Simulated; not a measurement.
# Cr2F4, PBEsol +U: a self-consistent calculation at fixed positions

Program: an electronic-structure code (development build), plane waves with its own PAW datasets. The cell is a known structure type with other elements put in, at an estimated volume. It was generated, and needn't be a real material.

## Input

Lengths are in Å, energies in eV and positions fractional. Keys for the starting density, mixing and convergence are left out.

```yaml
crystal:
  lattice:
    - [4.87563635, 0.0, 0.0]
    - [0.0, 4.87563635, 0.0]
    - [0.0, 0.0, 3.20500773]
  atoms:
    - { symbol: Cr, position: [0.0, 0.0, 0.0], spin: 4.0 }
    - { symbol: Cr, position: [0.5, 0.5, 0.5], spin: 4.0 }
    - { symbol: F, position: [0.304, 0.304, 0.0] }
    - { symbol: F, position: [0.696, 0.696, 0.0] }
    - { symbol: F, position: [0.804, 0.196, 0.5] }
    - { symbol: F, position: [0.196, 0.804, 0.5] }
kpoints:
  mp_grid: { grid: [4, 4, 6], shift: [0.0, 0.0, 0.0] }
magnetization:
  spin_polarized: true
scf:
  occupations: { method: fermi_dirac }
hamiltonian:
  pseudopotentials: { kind: paw }
  xc: pbesol
  hubbard:
    projectors: all-electron-ortho-atomic
    sites: [{ species: Cr, l: d, u_eff: 3.37 }]
basis:
  ecutwfc: 420
```

## Result

- Free energy: -9899.1101 eV per cell, -1649.8517 eV per atom (its zero depends on the PAW datasets)
- Energy extrapolated to zero smearing: -9899.1090 eV per cell
- Valence electrons: 56
- k-points at the start of the run: 24
- Spin: collinear
- Total spin moment of the cell: about 8.0 μB

Electrons near each atom are the smooth valence density's integral over a sphere (radii in Å: Cr 1.40, F 0.96). The spheres may overlap, only waves up to 11 Å⁻¹ are summed, and the values aren't ionic charges. The spin moments are the program's own, from other spheres that don't overlap.

| Atom | Electrons | Spin moment, μB |
|---|---|---|
| Cr 1 | 13.21 | 3.24 |
| Cr 2 | 13.21 | 3.24 |
| F 3 | 6.73 | 0.03 |
| F 4 | 6.73 | 0.03 |
| F 5 | 6.73 | 0.03 |
| F 6 | 6.73 | 0.03 |

Long-wave Fourier components of the smooth valence density, as the integral over the cell of the density times exp(-iG·r), in electrons:

| h k l | d, Å | Re | Im |
|---|---|---|---|
| 1 1 0 | 3.448 | 22.7 | 0.00 |
| 1 -1 0 | 3.448 | 22.7 | 0.00 |
| 0 1 1 | 2.678 | 10.5 | 0.00 |
| 0 1 -1 | 2.678 | 10.5 | 0.00 |
| 1 0 1 | 2.678 | 10.5 | 0.00 |
| 1 0 -1 | 2.678 | 10.5 | 0.00 |
| 0 2 0 | 2.438 | 1.37 | 0.00 |
| 2 0 0 | 2.438 | 1.37 | 0.00 |
| 1 1 1 | 2.347 | -16.5 | 0.00 |
| 1 1 -1 | 2.347 | -16.5 | 0.00 |
| 1 -1 1 | 2.347 | 16.5 | 0.00 |
| 1 -1 -1 | 2.347 | 16.5 | 0.00 |
| 1 2 0 | 2.180 | 10.5 | 0.00 |
| 1 -2 0 | 2.180 | -10.5 | 0.00 |

This state isn't known to be the ground state.
